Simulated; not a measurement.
# Ni5Ga5, a composed functional: a self-consistent calculation at fixed positions

Program: an electronic-structure code (development build), plane waves with its own PAW datasets. The cell is a slab in vacuum. It was generated, and needn't be a real material.

## Input

Lengths are in Å, energies in eV and positions fractional. Keys for the starting density, mixing and convergence are left out.

```yaml
crystal:
  lattice:
    - [2.915327, 0.0, 0.0]
    - [-0.059445, -4.177489, 0.0]
    - [0.0, 0.0, 25.35462877]
  atoms:
    - { symbol: Ni, position: [0.485479, 0.211467, 0.3433141] }
    - { symbol: Ni, position: [0.499507, 0.74387, 0.41246521] }
    - { symbol: Ni, position: [0.411797, 0.226015, 0.50363197] }
    - { symbol: Ni, position: [0.412772, 0.737412, 0.58109219] }
    - { symbol: Ni, position: [0.39904, 0.277952, 0.66132733] }
    - { symbol: Ga, position: [0.995213, 0.761491, 0.33524451] }
    - { symbol: Ga, position: [0.925371, 0.261407, 0.41952621] }
    - { symbol: Ga, position: [0.931495, 0.75426, 0.49137995] }
    - { symbol: Ga, position: [0.882586, 0.225304, 0.58375389] }
    - { symbol: Ga, position: [0.815218, 0.751946, 0.66475549] }
kpoints:
  mp_grid: { grid: [6, 4, 1], shift: [0.5, 0.5, 0.0] }
magnetization:
  spin_polarized: false
scf:
  occupations: { method: methfessel_paxton, width: 0.243 }
  lower_state_search: "off"
hamiltonian:
  pseudopotentials: { kind: paw }
  xc: { exchange: r2scan, correlation: pbesol }
efield:
  axis: 3
  dipole_correction: true
basis:
  ecutwfc: 500
```

## Result

- Free energy: -48226.2231 eV per cell, -4822.6223 eV per atom (its zero depends on the PAW datasets)
- Energy extrapolated to zero smearing: -48226.2287 eV per cell
- Valence electrons: 155
- k-points at the start of the run: 12
- Spin: not polarised

Electrons near each atom are the smooth valence density's integral over a sphere (radii in Å: Ni 1.38, Ga 1.40). The spheres may overlap, only waves up to 11 Å⁻¹ are summed, and the values aren't ionic charges.

| Atom | Electrons |
|---|---|
| Ni 1 | 17.68 |
| Ni 2 | 17.96 |
| Ni 3 | 17.85 |
| Ni 4 | 17.77 |
| Ni 5 | 17.64 |
| Ga 6 | 12.15 |
| Ga 7 | 12.38 |
| Ga 8 | 12.28 |
| Ga 9 | 12.37 |
| Ga 10 | 12.11 |

Long-wave Fourier components of the smooth valence density, as its integral over the cell times exp(-iG·r), in electrons:

| h k l | d, Å | Re | Im |
|---|---|---|---|
| 0 0 1 | 25.355 | -117 | -0.40 |
| 0 0 2 | 12.677 | 33.7 | 1.42 |
| 0 0 3 | 8.451 | 29.4 | -2.24 |
| 0 0 4 | 6.339 | -35.1 | 1.32 |
| 0 0 5 | 5.071 | 1.49 | 1.43 |
| 0 0 6 | 4.226 | 24.2 | -3.81 |
| 0 1 0 | 4.178 | 3.58 | -4.06 |
| 0 1 1 | 4.122 | -0.86 | -3.05 |
| 0 1 -1 | 4.122 | -4.86 | 6.96 |
| 0 1 2 | 3.968 | -0.98 | 6.81 |
| 0 1 -2 | 3.968 | 3.80 | -2.68 |
| 0 1 3 | 3.745 | 0.67 | -2.12 |
| 0 1 -3 | 3.745 | -2.04 | -3.80 |
| 0 0 7 | 3.622 | -15.2 | 3.21 |

This state isn't known to be the ground state.
